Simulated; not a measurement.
# GdTl3, PBE: a self-consistent calculation at fixed positions

Program: an electronic-structure code (development build), plane waves with its own PAW datasets. The cell matches entry 1523857 of the Crystallography Open Database, at 0.984 times its volume per atom.

## Input

Lengths are in Å, energies in eV and positions fractional. Keys for the starting density, mixing and convergence are left out.

```yaml
crystal:
  lattice:
    - [4.665065, 0.0, 0.0]
    - [0.0, 4.665065, 0.0]
    - [0.0, 0.0, 4.665065]
  atoms:
    - { symbol: Gd, position: [0.0, 0.0, 0.0] }
    - { symbol: Tl, position: [0.0, 0.5, 0.5] }
    - { symbol: Tl, position: [0.5, 0.0, 0.5] }
    - { symbol: Tl, position: [0.5, 0.5, 0.0] }
kpoints:
  mp_grid: { grid: [4, 4, 4], shift: [0.0, 0.0, 0.0] }
magnetization:
  spin_polarized: false
scf:
  occupations: { method: cold, width: 0.2823 }
  lower_state_search: "off"
hamiltonian:
  pseudopotentials: { kind: paw }
  xc: pbe
basis:
  ecutwfc: 420
```

## Result

- Free energy: -43658.3807 eV per cell, -10914.5952 eV per atom (its zero depends on the PAW datasets)
- Energy extrapolated to zero smearing: -43658.2324 eV per cell
- Valence electrons: 57
- k-points at the start of the run: 10
- Spin: not polarised

Electrons near each atom are the smooth valence density's integral over a sphere (radii in Å: Gd 1.40, Tl 1.40). The spheres may overlap, only waves up to 11 Å⁻¹ are summed, and the values aren't ionic charges.

| Atom | Electrons |
|---|---|
| Gd 1 | 15.86 |
| Tl 2 | 11.37 |
| Tl 3 | 11.37 |
| Tl 4 | 11.37 |

Long-wave Fourier components of the smooth valence density, as its integral over the cell times exp(-iG·r), in electrons:

| h k l | d, Å | Re | Im |
|---|---|---|---|
| 0 0 1 | 4.665 | 4.19 | 0.00 |
| 0 1 0 | 4.665 | 4.19 | 0.00 |
| 1 0 0 | 4.665 | 4.19 | 0.00 |
| 0 1 1 | 3.299 | 3.67 | 0.00 |
| 0 1 -1 | 3.299 | 3.67 | 0.00 |
| 1 0 1 | 3.299 | 3.67 | 0.00 |
| 1 0 -1 | 3.299 | 3.67 | 0.00 |
| 1 1 0 | 3.299 | 3.67 | 0.00 |
| 1 -1 0 | 3.299 | 3.67 | 0.00 |
| 1 1 1 | 2.693 | 27.7 | 0.00 |
| 1 1 -1 | 2.693 | 27.7 | 0.00 |
| 1 -1 1 | 2.693 | 27.7 | 0.00 |
| 1 -1 -1 | 2.693 | 27.7 | 0.00 |
| 0 0 2 | 2.333 | 23.0 | 0.00 |

This state isn't known to be the ground state.
